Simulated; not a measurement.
# NbKSe2, PBE with spin-orbit coupling: a self-consistent calculation at fixed positions

Program: an electronic-structure code (development build), plane waves with its own PAW datasets. The cell is a known structure type with other elements put in, at an estimated volume. It was generated, and needn't be a real material.

## Input

Lengths are in Å, energies in eV and positions fractional. Keys for the starting density, mixing and convergence are left out.

```yaml
crystal:
  lattice:
    - [4.061952, 0.0, 0.0]
    - [-2.030976, 3.517757, 0.0]
    - [-2.030976, 1.172583, 7.311879]
  atoms:
    - { symbol: Nb, position: [0.5, 0.5, 0.5] }
    - { symbol: K, position: [0.0, 0.0, 0.0] }
    - { symbol: Se, position: [0.23852, 0.76148, 0.71556] }
    - { symbol: Se, position: [0.76148, 0.23852, 0.28444] }
kpoints:
  mp_grid: { grid: [5, 5, 3], shift: [0.5, 0.5, 0.5] }
magnetization:
  noncollinear: true
  spin_orbit: true
scf:
  occupations: { method: fermi_dirac }
hamiltonian:
  pseudopotentials: { kind: paw_fr }
  xc: pbe
basis:
  ecutwfc: 420
```

## Result

- Free energy: -17032.5595 eV per cell, -4258.1399 eV per atom (its zero depends on the PAW datasets)
- Energy extrapolated to zero smearing: -17032.5103 eV per cell
- Valence electrons: 54
- k-points at the start of the run: 24
- Spin: spinor wavefunctions, with every site's spin moment under 0.01 μB

Electrons near each atom are the smooth valence density's integral over a sphere (radii in Å: Nb 1.40, K 1.40, Se 1.40). The spheres may overlap, only waves up to 11 Å⁻¹ are summed, and the values aren't ionic charges.

| Atom | Electrons |
|---|---|
| Nb 1 | 10.92 |
| K 2 | 7.91 |
| Se 3 | 15.03 |
| Se 4 | 15.03 |

Long-wave Fourier components of the smooth valence density, as the integral over the cell of the density times exp(-iG·r), in electrons:

| h k l | d, Å | Re | Im |
|---|---|---|---|
| 0 0 1 | 7.312 | -9.89 | 0.00 |
| 0 0 2 | 3.656 | -8.35 | 0.00 |
| 1 0 0 | 3.473 | -0.35 | 0.00 |
| 1 -1 -1 | 3.473 | -0.35 | 0.00 |
| 0 1 0 | 3.473 | -0.35 | 0.00 |
| 1 0 -1 | 3.350 | -10.0 | 0.00 |
| 1 -1 0 | 3.350 | -10.0 | 0.00 |
| 0 1 1 | 3.350 | -10.0 | 0.00 |
| 1 0 1 | 2.961 | 32.3 | 0.00 |
| 1 -1 -2 | 2.961 | 32.3 | 0.00 |
| 0 1 -1 | 2.961 | 32.3 | 0.00 |
| 1 -1 1 | 2.744 | 5.79 | 0.00 |
| 0 1 2 | 2.744 | 5.80 | 0.00 |
| 1 0 -2 | 2.744 | 5.80 | 0.00 |

This state isn't known to be the ground state.
